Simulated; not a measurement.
# TmH5, PBE: a self-consistent calculation at fixed positions

Program: an electronic-structure code (development build), plane waves with its own PAW datasets. The system is an isolated atom, molecule or cluster in a periodic box.

## Input

Lengths are in Å, energies in eV and positions fractional. Keys for the starting density, mixing and convergence are left out.

```yaml
crystal:
  lattice:
    - [15.916906, 0.0, 0.0]
    - [0.0, 15.916906, 0.0]
    - [0.0, 0.0, 15.916906]
  atoms:
    - { symbol: Tm, position: [0.5, 0.5, 0.5] }
    - { symbol: H, position: [0.630049937, 0.5, 0.5] }
    - { symbol: H, position: [0.434975032, 0.612626549, 0.5] }
    - { symbol: H, position: [0.434975032, 0.387373451, 0.5] }
    - { symbol: H, position: [0.5, 0.5, 0.630049937] }
    - { symbol: H, position: [0.5, 0.5, 0.369950063] }
kpoints:
  mp_grid: { grid: [1, 1, 1], shift: [0.0, 0.0, 0.0] }
magnetization:
  spin_polarized: false
scf:
  occupations: { method: fermi_dirac }
  lower_state_search: "off"
hamiltonian:
  pseudopotentials: { kind: paw }
  xc: pbe
basis:
  ecutwfc: 420
```

## Result

- Free energy: -12983.4698 eV per cell, -2163.9116 eV per atom (its zero depends on the PAW datasets)
- Energy extrapolated to zero smearing: -12983.1577 eV per cell
- Valence electrons: 28
- k-points at the start of the run: 1
- Spin: not polarised

Electrons near each atom are the smooth valence density's integral over a sphere (radii in Å: Tm 1.40, H 0.66). The spheres may overlap, only waves up to 11 Å⁻¹ are summed, and the values aren't ionic charges.

| Atom | Electrons |
|---|---|
| Tm 1 | 20.82 |
| H 2 | 0.58 |
| H 3 | 0.58 |
| H 4 | 0.58 |
| H 5 | 0.55 |
| H 6 | 0.55 |

Long-wave Fourier components of the smooth valence density, as its integral over the cell times exp(-iG·r), in electrons:

| h k l | d, Å | Re | Im |
|---|---|---|---|
| 0 0 1 | 15.917 | -26.8 | 0.00 |
| 0 1 0 | 15.917 | -27.0 | 0.00 |
| 1 0 0 | 15.917 | -27.0 | -0.08 |
| 0 1 1 | 11.255 | 25.9 | 0.00 |
| 0 1 -1 | 11.255 | 25.9 | 0.00 |
| 1 0 1 | 11.255 | 25.9 | 0.08 |
| 1 0 -1 | 11.255 | 25.9 | 0.08 |
| 1 1 0 | 11.255 | 26.0 | -0.15 |
| 1 -1 0 | 11.255 | 26.0 | -0.15 |
| 1 1 1 | 9.190 | -25.0 | 0.15 |
| 1 1 -1 | 9.190 | -25.0 | 0.15 |
| 1 -1 1 | 9.190 | -25.0 | 0.15 |
| 1 -1 -1 | 9.190 | -25.0 | 0.15 |
| 0 0 2 | 7.958 | 24.1 | 0.00 |

This state isn't known to be the ground state.
